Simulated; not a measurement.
# As4Ag2La2, PBE: a self-consistent calculation at fixed positions

Program: an electronic-structure code (development build), plane waves with its own PAW datasets. The cell is a known structure type with other elements put in, at an estimated volume. It was generated, and needn't be a real material.

## Input

Lengths are in Å, energies in eV and positions fractional. Keys for the starting density, mixing and convergence are left out.

```yaml
crystal:
  lattice:
    - [4.090043, 0.0, 0.0]
    - [0.0, 4.13031, 0.0]
    - [0.0, 0.0, 10.705206]
  atoms:
    - { symbol: As, position: [0.25, 0.25, 0.1793] }
    - { symbol: As, position: [0.75, 0.75, 0.8207] }
    - { symbol: Ag, position: [0.25, 0.75, 0.0001] }
    - { symbol: Ag, position: [0.75, 0.25, 0.9999] }
    - { symbol: La, position: [0.25, 0.25, 0.7301] }
    - { symbol: La, position: [0.75, 0.75, 0.2699] }
    - { symbol: As, position: [0.25, 0.75, 0.4955] }
    - { symbol: As, position: [0.75, 0.25, 0.5045] }
kpoints:
  mp_grid: { grid: [5, 4, 2], shift: [0.0, 0.0, 0.5] }
magnetization:
  spin_polarized: false
scf:
  occupations: { method: fermi_dirac, width: 0.0653 }
  lower_state_search: "off"
hamiltonian:
  pseudopotentials: { kind: paw }
  xc: pbe
basis:
  ecutwfc: 420
```

## Result

- Free energy: -47112.3359 eV per cell, -5889.0420 eV per atom (its zero depends on the PAW datasets)
- Energy extrapolated to zero smearing: -47112.3281 eV per cell
- Valence electrons: 120
- k-points at the start of the run: 9
- Spin: not polarised

Electrons near each atom are the smooth valence density's integral over a sphere (radii in Å: As 1.40, Ag 1.40, La 1.40). The spheres may overlap, only waves up to 11 Å⁻¹ are summed, and the values aren't ionic charges.

| Atom | Electrons |
|---|---|
| As 1 | 14.11 |
| As 2 | 14.11 |
| Ag 3 | 18.09 |
| Ag 4 | 18.09 |
| La 5 | 8.25 |
| La 6 | 8.25 |
| As 7 | 13.88 |
| As 8 | 13.88 |

Long-wave Fourier components of the smooth valence density, as the integral over the cell of the density times exp(-iG·r), in electrons:

| h k l | d, Å | Re | Im |
|---|---|---|---|
| 0 0 1 | 10.705 | 17.7 | 0.00 |
| 0 0 2 | 5.353 | 27.6 | 0.00 |
| 0 1 1 | 3.853 | -9.02 | 0.00 |
| 0 1 -1 | 3.853 | 9.02 | 0.00 |
| 1 0 1 | 3.821 | -10.4 | 0.00 |
| 1 0 -1 | 3.821 | 10.4 | 0.00 |
| 0 0 3 | 3.568 | -11.8 | 0.00 |
| 0 1 2 | 3.270 | -19.9 | 0.00 |
| 0 1 -2 | 3.270 | 19.9 | 0.00 |
| 1 0 2 | 3.250 | -17.5 | 0.00 |
| 1 0 -2 | 3.250 | 17.5 | 0.00 |
| 1 1 0 | 2.906 | 17.2 | 0.00 |
| 1 -1 0 | 2.906 | -17.2 | 0.00 |
| 1 1 1 | 2.805 | -2.55 | 0.00 |

This state isn't known to be the ground state.
